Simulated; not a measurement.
# AgMnO2, a composed functional: a self-consistent calculation at fixed positions

Program: an electronic-structure code (development build), plane waves with its own PAW datasets. The cell is a known structure type with other elements put in, at an estimated volume. It was generated, and needn't be a real material.

## Input

Lengths are in Å, energies in eV and positions fractional. Keys for the starting density, mixing and convergence are left out.

```yaml
crystal:
  lattice:
    - [0.0, 3.01728283, 0.0]
    - [2.89278332, -1.50864142, 0.0]
    - [1.55541817, 0.0, -5.9713222]
  atoms:
    - { symbol: Ag, position: [0.5, 0.0, 0.5] }
    - { symbol: Mn, position: [0.0, 0.0, 0.0] }
    - { symbol: O, position: [0.416, 0.832, 0.857] }
    - { symbol: O, position: [0.584, 0.168, 0.143] }
kpoints:
  mp_grid: { grid: [7, 6, 3], shift: [0.0, 0.0, 0.0] }
magnetization:
  spin_polarized: false
scf:
  occupations: { method: fermi_dirac }
  lower_state_search: "off"
hamiltonian:
  pseudopotentials: { kind: paw }
  xc:
    exchange: { pbe: { weight: 1.0, kappa: 0.563, mu: 0.1716 } }
    correlation: pbesol
basis:
  ecutwfc: 420
```

## Result

- Free energy: -12567.4416 eV per cell, -3141.8604 eV per atom (its zero depends on the PAW datasets)
- Energy extrapolated to zero smearing: -12567.3497 eV per cell
- Valence electrons: 46
- k-points at the start of the run: 64
- Spin: not polarised

Electrons near each atom are the smooth valence density's integral over a sphere (radii in Å: Ag 1.40, Mn 1.40, O 0.95). The spheres may overlap, only waves up to 11 Å⁻¹ are summed, and the values aren't ionic charges.

| Atom | Electrons |
|---|---|
| Ag 1 | 18.02 |
| Mn 2 | 15.50 |
| O 3 | 5.67 |
| O 4 | 5.67 |

Long-wave Fourier components of the smooth valence density, as its integral over the cell times exp(-iG·r), in electrons:

| h k l | d, Å | Re | Im |
|---|---|---|---|
| 0 0 1 | 5.971 | 3.42 | 0.00 |
| 0 0 2 | 2.986 | 20.9 | 0.00 |
| 0 1 1 | 2.823 | -5.24 | 0.00 |
| 0 1 0 | 2.799 | 26.0 | 0.00 |
| 1 -1 0 | 2.656 | -8.88 | 0.00 |
| 1 0 0 | 2.656 | -8.88 | 0.00 |
| 1 -1 -1 | 2.542 | 19.1 | 0.00 |
| 1 0 1 | 2.542 | 19.1 | 0.00 |
| 0 1 2 | 2.361 | 12.0 | 0.00 |
| 1 0 -1 | 2.326 | 12.0 | 0.00 |
| 1 -1 1 | 2.326 | 12.0 | 0.00 |
| 0 1 -1 | 2.320 | 5.63 | 0.00 |
| 1 -1 -2 | 2.114 | 3.23 | 0.00 |
| 1 0 2 | 2.114 | 3.23 | 0.00 |

This state isn't known to be the ground state.
